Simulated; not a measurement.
# SmGe, PBE: a self-consistent calculation at fixed positions

Program: an electronic-structure code (development build), plane waves with its own PAW datasets. The cell is a known structure type with other elements put in, then strained and with its atoms displaced. It was generated, and needn't be a real material.

## Input

Lengths are in Å, energies in eV and positions fractional. Keys for the starting density, mixing and convergence are left out.

```yaml
crystal:
  lattice:
    - [0.019237, 2.868164, 2.906713]
    - [2.845325, 0.00133, 2.92462]
    - [2.871903, 2.912649, -0.025248]
  atoms:
    - { symbol: Sm, position: [0.009711, 0.023528, 0.942336] }
    - { symbol: Ge, position: [0.492158, 0.45094, 0.570522] }
kpoints:
  mp_grid: { grid: [5, 5, 5], shift: [0.5, 0.0, 0.0] }
magnetization:
  spin_polarized: false
scf:
  occupations: { method: fermi_dirac }
  lower_state_search: "off"
hamiltonian:
  pseudopotentials: { kind: paw }
  xc: pbe
basis:
  ecutwfc: 420
```

## Result

- Free energy: -12535.6354 eV per cell, -6267.8177 eV per atom (its zero depends on the PAW datasets)
- Energy extrapolated to zero smearing: -12535.2778 eV per cell
- Valence electrons: 30
- k-points at the start of the run: 63
- Spin: not polarised

Electrons near each atom are the smooth valence density's integral over a sphere (radii in Å: Sm 1.40, Ge 1.40). The spheres may overlap, only waves up to 11 Å⁻¹ are summed, and the values aren't ionic charges.

| Atom | Electrons |
|---|---|
| Sm 1 | 13.85 |
| Ge 2 | 13.14 |

Long-wave Fourier components of the smooth valence density, as its integral over the cell times exp(-iG·r), in electrons:

| h k l | d, Å | Re | Im |
|---|---|---|---|
| 0 0 1 | 3.372 | -0.39 | 7.92 |
| 1 1 1 | 3.334 | -0.86 | 2.36 |
| 0 1 0 | 3.331 | -0.41 | -4.56 |
| 1 0 0 | 3.304 | -0.81 | -1.08 |
| 1 1 0 | 2.928 | 17.2 | 1.65 |
| 1 0 1 | 2.889 | 16.6 | -1.24 |
| 0 1 1 | 2.849 | 17.3 | 0.44 |
| 0 1 -1 | 2.072 | 10.1 | 2.45 |
| 1 1 2 | 2.045 | 10.9 | -1.11 |
| 1 0 -1 | 2.044 | 11.3 | 1.31 |
| 2 1 1 | 2.042 | 12.6 | 0.21 |
| 1 2 1 | 2.039 | 12.4 | 1.65 |
| 1 -1 0 | 2.013 | 12.1 | -1.41 |
| 1 1 -1 | 1.770 | -1.18 | -6.90 |

This state isn't known to be the ground state.
